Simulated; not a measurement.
# In4O8Cd2, a composed functional: a self-consistent calculation at fixed positions

Program: an electronic-structure code (development build), plane waves with its own PAW datasets. The cell is strained, with displaced atoms. It was generated, and needn't be a real material.

## Input

Lengths are in Å, energies in eV and positions fractional. Keys for the starting density, mixing and convergence are left out.

```yaml
crystal:
  lattice:
    - [-0.010118, 4.682983, 4.508007]
    - [4.455615, -0.036533, 4.534422]
    - [4.421788, 4.67557, -0.002706]
  atoms:
    - { symbol: In, position: [0.641237, 0.621716, 0.629179] }
    - { symbol: In, position: [0.128498, 0.634799, 0.620855] }
    - { symbol: In, position: [0.631461, 0.607786, 0.139513] }
    - { symbol: In, position: [0.635645, 0.125761, 0.609126] }
    - { symbol: O, position: [0.869301, 0.857615, 0.867052] }
    - { symbol: O, position: [0.837391, 0.384292, 0.391032] }
    - { symbol: O, position: [0.856973, 0.859303, 0.404465] }
    - { symbol: O, position: [0.397038, 0.848195, 0.379713] }
    - { symbol: O, position: [0.414772, 0.867176, 0.861856] }
    - { symbol: O, position: [0.39472, 0.379885, 0.387292] }
    - { symbol: O, position: [0.861322, 0.394842, 0.878347] }
    - { symbol: O, position: [0.377947, 0.393025, 0.838048] }
    - { symbol: Cd, position: [0.994247, 0.995308, 0.012565] }
    - { symbol: Cd, position: [0.239468, 0.258318, 0.237767] }
kpoints:
  mp_grid: { grid: [4, 4, 4], shift: [0.5, 0.5, 0.5] }
magnetization:
  spin_polarized: false
scf:
  occupations: { method: fermi_dirac }
  lower_state_search: "off"
hamiltonian:
  pseudopotentials: { kind: paw }
  xc: { exchange: { rpw86: 0.44, pbe: 0.56 }, correlation: pbe }
basis:
  ecutwfc: 420
```

## Result

- Free energy: -43585.4103 eV per cell, -3113.2436 eV per atom (its zero depends on the PAW datasets)
- Energy extrapolated to zero smearing: -43585.4101 eV per cell
- Valence electrons: 140
- k-points at the start of the run: 32
- Spin: not polarised

Electrons near each atom are the smooth valence density's integral over a sphere (radii in Å: In 1.40, O 0.95, Cd 1.40). The spheres may overlap, only waves up to 11 Å⁻¹ are summed, and the values aren't ionic charges.

| Atom | Electrons |
|---|---|
| In 1 | 11.75 |
| In 2 | 11.65 |
| In 3 | 11.76 |
| In 4 | 11.72 |
| O 5 | 5.69 |
| O 6 | 5.75 |
| O 7 | 5.75 |
| O 8 | 5.67 |
| O 9 | 5.67 |
| O 10 | 5.69 |
| O 11 | 5.69 |
| O 12 | 5.68 |
| Cd 13 | 18.93 |
| Cd 14 | 18.86 |

Long-wave Fourier components of the smooth valence density, as its integral over the cell times exp(-iG·r), in electrons:

| h k l | d, Å | Re | Im |
|---|---|---|---|
| 0 1 0 | 5.292 | -1.93 | 0.47 |
| 1 0 0 | 5.251 | 1.03 | 3.46 |
| 0 0 1 | 5.239 | -0.55 | -2.23 |
| 1 1 1 | 5.237 | -1.74 | -1.22 |
| 1 0 1 | 4.697 | 2.25 | -2.99 |
| 1 1 0 | 4.522 | 0.79 | 0.73 |
| 0 1 1 | 4.444 | -1.48 | -1.29 |
| 0 1 -1 | 3.268 | 28.9 | -0.99 |
| 2 1 1 | 3.248 | 29.1 | 5.33 |
| 1 -1 0 | 3.244 | 28.7 | -0.03 |
| 1 1 2 | 3.213 | 28.5 | 2.48 |
| 1 2 1 | 3.178 | 28.3 | 1.17 |
| 1 0 -1 | 3.161 | 28.4 | -1.00 |
| 1 -1 1 | 2.822 | 23.7 | -22.1 |

This state isn't known to be the ground state.
